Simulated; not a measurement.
# Bi2In4Ge4, r2SCAN: a self-consistent calculation at fixed positions

Program: an electronic-structure code (development build), plane waves with its own PAW datasets. The cell is a slab in vacuum. It was generated, and needn't be a real material.

## Input

Lengths are in Å, energies in eV and positions fractional. Keys for the starting density, mixing and convergence are left out.

```yaml
crystal:
  lattice:
    - [4.293995, 0.0, 0.0]
    - [-2.438584, -5.640162, 0.0]
    - [0.0, 0.0, 26.10033496]
  atoms:
    - { symbol: Bi, position: [0.251852, 0.898486, 0.39158174] }
    - { symbol: Bi, position: [0.610251, 0.576063, 0.61135033] }
    - { symbol: In, position: [0.55329, 0.545683, 0.44425027] }
    - { symbol: In, position: [0.97663, 0.263129, 0.65483412] }
    - { symbol: In, position: [0.909516, 0.255813, 0.33127443] }
    - { symbol: In, position: [0.273903, 0.983393, 0.54677128] }
    - { symbol: Ge, position: [0.531894, 0.643808, 0.32566632] }
    - { symbol: Ge, position: [0.99043, 0.355481, 0.54409606] }
    - { symbol: Ge, position: [0.727836, 0.072284, 0.46125108] }
    - { symbol: Ge, position: [0.272892, 0.778957, 0.67433368] }
kpoints:
  mp_grid: { grid: [5, 3, 1], shift: [0.5, 0.0, 0.0] }
magnetization:
  spin_polarized: false
scf:
  occupations: { method: methfessel_paxton, width: 0.0718 }
  lower_state_search: "off"
hamiltonian:
  pseudopotentials: { kind: paw }
  xc: r2scan
efield:
  axis: 3
  dipole_correction: true
basis:
  ecutwfc: 500
```

## Result

- Free energy: -64475.8582 eV per cell, -6447.5858 eV per atom (its zero depends on the PAW datasets)
- Energy extrapolated to zero smearing: -64475.8575 eV per cell
- Valence electrons: 138
- k-points at the start of the run: 8
- Spin: not polarised

Electrons near each atom are the smooth valence density's integral over a sphere (radii in Å: Bi 1.40, In 1.40, Ge 1.40). The spheres may overlap, only waves up to 11 Å⁻¹ are summed, and the values aren't ionic charges.

| Atom | Electrons |
|---|---|
| Bi 1 | 12.86 |
| Bi 2 | 12.90 |
| In 3 | 11.31 |
| In 4 | 11.37 |
| In 5 | 11.28 |
| In 6 | 11.30 |
| Ge 7 | 12.62 |
| Ge 8 | 12.73 |
| Ge 9 | 12.82 |
| Ge 10 | 12.59 |

Long-wave Fourier components of the smooth valence density, as its integral over the cell times exp(-iG·r), in electrons:

| h k l | d, Å | Re | Im |
|---|---|---|---|
| 0 0 1 | 26.100 | -100 | -0.62 |
| 0 0 2 | 13.050 | 22.1 | -0.73 |
| 0 0 3 | 8.700 | 30.6 | 2.53 |
| 0 0 4 | 6.525 | -26.3 | -1.63 |
| 0 1 0 | 5.640 | -3.84 | 2.19 |
| 0 1 1 | 5.513 | 0.26 | -0.67 |
| 0 1 -1 | 5.513 | -0.59 | 4.85 |
| 0 0 5 | 5.220 | -7.32 | -2.03 |
| 0 1 2 | 5.177 | 3.77 | -1.53 |
| 0 1 -2 | 5.177 | 12.2 | -19.2 |
| 0 1 3 | 4.733 | -2.29 | -0.11 |
| 0 1 -3 | 4.733 | -21.2 | 28.8 |
| 0 0 6 | 4.350 | 22.3 | 4.43 |
| 0 1 4 | 4.267 | -2.48 | 0.36 |

This state isn't known to be the ground state.
